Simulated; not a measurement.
# S8Pd2P2Sm2, a composed functional: a self-consistent calculation at fixed positions

Program: an electronic-structure code (development build), plane waves with its own PAW datasets. The cell is a known structure type with other elements put in, at an estimated volume. It was generated, and needn't be a real material.

## Input

Lengths are in Å, energies in eV and positions fractional. Keys for the starting density, mixing and convergence are left out.

```yaml
crystal:
  lattice:
    - [0.0, 7.39071, 0.0]
    - [7.39071, 0.0, 0.0]
    - [3.695355, 3.695355, -6.18512]
  atoms:
    - { symbol: S, position: [0.29176, 0.491, 0.71724] }
    - { symbol: S, position: [0.491, 0.991, 0.71724] }
    - { symbol: S, position: [0.991, 0.79176, 0.71724] }
    - { symbol: S, position: [0.79176, 0.29176, 0.71724] }
    - { symbol: S, position: [0.20824, 0.70824, 0.28276] }
    - { symbol: S, position: [0.009, 0.20824, 0.28276] }
    - { symbol: S, position: [0.509, 0.009, 0.28276] }
    - { symbol: S, position: [0.70824, 0.509, 0.28276] }
    - { symbol: Pd, position: [0.0, 0.5, 0.0] }
    - { symbol: Pd, position: [0.5, 0.0, 0.0] }
    - { symbol: P, position: [0.25, 0.75, 0.5] }
    - { symbol: P, position: [0.75, 0.25, 0.5] }
    - { symbol: Sm, position: [0.25, 0.25, 0.5] }
    - { symbol: Sm, position: [0.75, 0.75, 0.5] }
kpoints:
  mp_grid: { grid: [3, 3, 3], shift: [0.0, 0.0, 0.5] }
magnetization:
  spin_polarized: false
scf:
  occupations: { method: fermi_dirac }
  lower_state_search: standard
hamiltonian:
  pseudopotentials: { kind: paw }
  xc: { exchange: r2scan, correlation: pbesol }
basis:
  ecutwfc: 500
```

## Result

- Free energy: -39320.5146 eV per cell, -2808.6082 eV per atom (its zero depends on the PAW datasets)
- Energy extrapolated to zero smearing: -39320.3722 eV per cell
- Valence electrons: 126
- k-points at the start of the run: 14 (the crystal's symmetry wasn't imposed)
- Spin: not polarised

Electrons near each atom are the smooth valence density's integral over a sphere (radii in Å: S 1.32, Pd 1.40, P 1.39, Sm 1.40). The spheres may overlap, only waves up to 11 Å⁻¹ are summed, and the values aren't ionic charges.

| Atom | Electrons |
|---|---|
| S 1 | 5.57 |
| S 2 | 5.57 |
| S 3 | 5.57 |
| S 4 | 5.57 |
| S 5 | 5.57 |
| S 6 | 5.57 |
| S 7 | 5.57 |
| S 8 | 5.57 |
| Pd 9 | 17.55 |
| Pd 10 | 17.55 |
| P 11 | 5.50 |
| P 12 | 5.50 |
| Sm 13 | 13.63 |
| Sm 14 | 13.63 |

Long-wave Fourier components of the smooth valence density, as its integral over the cell times exp(-iG·r), in electrons:

| h k l | d, Å | Re | Im |
|---|---|---|---|
| 0 0 1 | 6.185 | -10.2 | 0.00 |
| 1 1 1 | 5.226 | -25.4 | 0.00 |
| 1 -1 0 | 5.226 | -25.4 | 0.00 |
| 1 1 0 | 3.992 | -42.5 | 0.00 |
| 1 1 2 | 3.992 | -42.5 | 0.00 |
| 1 -1 1 | 3.992 | -42.5 | 0.00 |
| 1 -1 -1 | 3.992 | -42.5 | 0.00 |
| 0 2 1 | 3.695 | 43.3 | 0.00 |
| 2 0 1 | 3.695 | 43.3 | 0.00 |
| 1 2 1 | 3.193 | 11.1 | 0.01 |
| 1 2 2 | 3.193 | 11.1 | -0.01 |
| 1 -2 0 | 3.193 | -11.1 | 0.01 |
| 1 -2 -1 | 3.193 | -11.1 | -0.01 |
| 2 1 1 | 3.193 | -11.1 | 0.01 |

This state isn't known to be the ground state.
